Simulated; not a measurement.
# Cd2Te2S6, r2SCAN: a self-consistent calculation at fixed positions

Program: an electronic-structure code (development build), plane waves with its own PAW datasets. The cell is a slab in vacuum. It was generated, and needn't be a real material.

## Input

Lengths are in Å, energies in eV and positions fractional. Keys for the starting density, mixing and convergence are left out.

```yaml
crystal:
  lattice:
    - [6.721441, 0.0, 0.0]
    - [3.273956, 7.147956, 0.0]
    - [0.0, 0.0, 14.599309]
  atoms:
    - { symbol: Cd, position: [0.526951, 0.934741, 0.081575] }
    - { symbol: Cd, position: [0.083217, 0.873802, 0.241115] }
    - { symbol: Te, position: [0.982428, 0.150932, 0.002549] }
    - { symbol: Te, position: [0.654854, 0.679308, 0.324398] }
    - { symbol: S, position: [0.602208, 0.109867, 0.26227] }
    - { symbol: S, position: [0.588147, 0.233583, 0.004855] }
    - { symbol: S, position: [0.086775, 0.22429, 0.110997] }
    - { symbol: S, position: [0.075733, 0.687054, 0.067173] }
    - { symbol: S, position: [0.052381, 0.585842, 0.313551] }
    - { symbol: S, position: [0.602034, 0.616753, 0.1977] }
kpoints:
  mp_grid: { grid: [3, 3, 1], shift: [0.5, 0.5, 0.0] }
magnetization:
  spin_polarized: false
scf:
  occupations: { method: fermi_dirac, width: 0.0272 }
  lower_state_search: "off"
hamiltonian:
  pseudopotentials: { kind: paw }
  xc: r2scan
basis:
  ecutwfc: 500
```

## Result

- Free energy: -35952.8455 eV per cell, -3595.2846 eV per atom (its zero depends on the PAW datasets)
- Energy extrapolated to zero smearing: -35952.8451 eV per cell
- Valence electrons: 108
- k-points at the start of the run: 5
- Spin: not polarised

Electrons near each atom are the smooth valence density's integral over a sphere (radii in Å: Cd 1.40, Te 1.40, S 1.32). The spheres may overlap, only waves up to 11 Å⁻¹ are summed, and the values aren't ionic charges.

| Atom | Electrons |
|---|---|
| Cd 1 | 18.40 |
| Cd 2 | 18.45 |
| Te 3 | 14.53 |
| Te 4 | 14.38 |
| S 5 | 4.93 |
| S 6 | 5.15 |
| S 7 | 5.81 |
| S 8 | 4.92 |
| S 9 | 5.19 |
| S 10 | 5.66 |

Long-wave Fourier components of the smooth valence density, as its integral over the cell times exp(-iG·r), in electrons:

| h k l | d, Å | Re | Im |
|---|---|---|---|
| 0 0 1 | 14.599 | 41.4 | -66.1 |
| 0 0 2 | 7.300 | -6.36 | -14.8 |
| 0 1 0 | 7.148 | 26.7 | 18.9 |
| 0 1 1 | 6.420 | 53.3 | -25.6 |
| 0 1 -1 | 6.420 | -2.86 | -2.40 |
| 1 0 0 | 6.111 | 4.97 | 8.98 |
| 1 1 0 | 6.054 | -0.61 | -11.9 |
| 1 0 1 | 5.637 | 6.95 | -2.65 |
| 1 0 -1 | 5.637 | -1.69 | -0.21 |
| 1 1 1 | 5.592 | -3.76 | -4.39 |
| 1 1 -1 | 5.592 | 5.44 | -7.30 |
| 0 1 2 | 5.107 | 4.98 | -48.3 |
| 0 1 -2 | 5.107 | 11.5 | -10.4 |
| 0 0 3 | 4.866 | 27.5 | 1.21 |

This state isn't known to be the ground state.
